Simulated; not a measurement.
# Nb4Se8Ga, a composed functional: a self-consistent calculation at fixed positions

Program: an electronic-structure code (development build), plane waves with its own PAW datasets. The cell is a slab in vacuum. It was generated, and needn't be a real material.

## Input

Lengths are in Å, energies in eV and positions fractional. Keys for the starting density, mixing and convergence are left out.

```yaml
crystal:
  lattice:
    - [7.534172, 0.0, 0.0]
    - [3.746597, -6.521561, 0.0]
    - [0.0, 0.0, 22.20811801]
  atoms:
    - { symbol: Nb, position: [0.63318, 0.612381, 0.54269799] }
    - { symbol: Nb, position: [0.019182, 0.631474, 0.5502126] }
    - { symbol: Nb, position: [0.577701, 0.087848, 0.55322872] }
    - { symbol: Nb, position: [0.424155, 0.401065, 0.38274292] }
    - { symbol: Se, position: [0.945994, 0.935487, 0.61570767] }
    - { symbol: Se, position: [0.397746, 0.936006, 0.61725708] }
    - { symbol: Se, position: [0.963963, 0.365285, 0.6103451] }
    - { symbol: Se, position: [0.758614, 0.768507, 0.45340094] }
    - { symbol: Se, position: [0.281019, 0.24995, 0.46831991] }
    - { symbol: Se, position: [0.738823, 0.271613, 0.47617718] }
    - { symbol: Se, position: [0.26499, 0.711542, 0.47455477] }
    - { symbol: Se, position: [0.438398, 0.415907, 0.59945607] }
    - { symbol: Ga, position: [0.088469, 0.108185, 0.43739292] }
kpoints:
  mp_grid: { grid: [3, 3, 1], shift: [0.0, 0.5, 0.0] }
magnetization:
  spin_polarized: false
scf:
  occupations: { method: fermi_dirac }
  lower_state_search: "off"
hamiltonian:
  pseudopotentials: { kind: paw }
  xc:
    exchange: { pbe: { weight: 1.0, kappa: 1.128, mu: 0.1658 } }
    correlation: lda
efield:
  axis: 3
  dipole_correction: true
  amplitude: -0.173
basis:
  ecutwfc: 420
```

## Result

- Free energy: -65906.4287 eV per cell, -5069.7253 eV per atom (its zero depends on the PAW datasets)
- Energy extrapolated to zero smearing: -65906.1526 eV per cell
- Valence electrons: 193
- k-points at the start of the run: 5
- Spin: not polarised

Electrons near each atom are the smooth valence density's integral over a sphere (radii in Å: Nb 1.40, Se 1.40, Ga 1.40). The spheres may overlap, only waves up to 11 Å⁻¹ are summed, and the values aren't ionic charges.

| Atom | Electrons |
|---|---|
| Nb 1 | 11.08 |
| Nb 2 | 11.15 |
| Nb 3 | 11.20 |
| Nb 4 | 11.04 |
| Se 5 | 14.95 |
| Se 6 | 14.94 |
| Se 7 | 14.95 |
| Se 8 | 14.97 |
| Se 9 | 15.15 |
| Se 10 | 15.08 |
| Se 11 | 14.97 |
| Se 12 | 15.11 |
| Ga 13 | 11.98 |

Long-wave Fourier components of the smooth valence density, as its integral over the cell times exp(-iG·r), in electrons:

| h k l | d, Å | Re | Im |
|---|---|---|---|
| 0 0 1 | 22.208 | -169 | 26.3 |
| 0 0 2 | 11.104 | 108 | -36.8 |
| 0 0 3 | 7.403 | -37.9 | 24.8 |
| 1 0 0 | 6.533 | -7.43 | -4.89 |
| 0 1 0 | 6.522 | -5.38 | -11.3 |
| 1 1 0 | 6.515 | 2.65 | 8.50 |
| 1 0 1 | 6.267 | 2.33 | 6.68 |
| 1 0 -1 | 6.267 | 10.7 | -1.32 |
| 0 1 1 | 6.257 | 1.33 | 14.4 |
| 0 1 -1 | 6.257 | 10.3 | 3.21 |
| 1 1 1 | 6.252 | 2.58 | -10.6 |
| 1 1 -1 | 6.252 | -5.41 | -4.46 |
| 1 0 2 | 5.631 | 3.19 | -1.06 |
| 1 0 -2 | 5.631 | -11.7 | 6.09 |

This state isn't known to be the ground state.
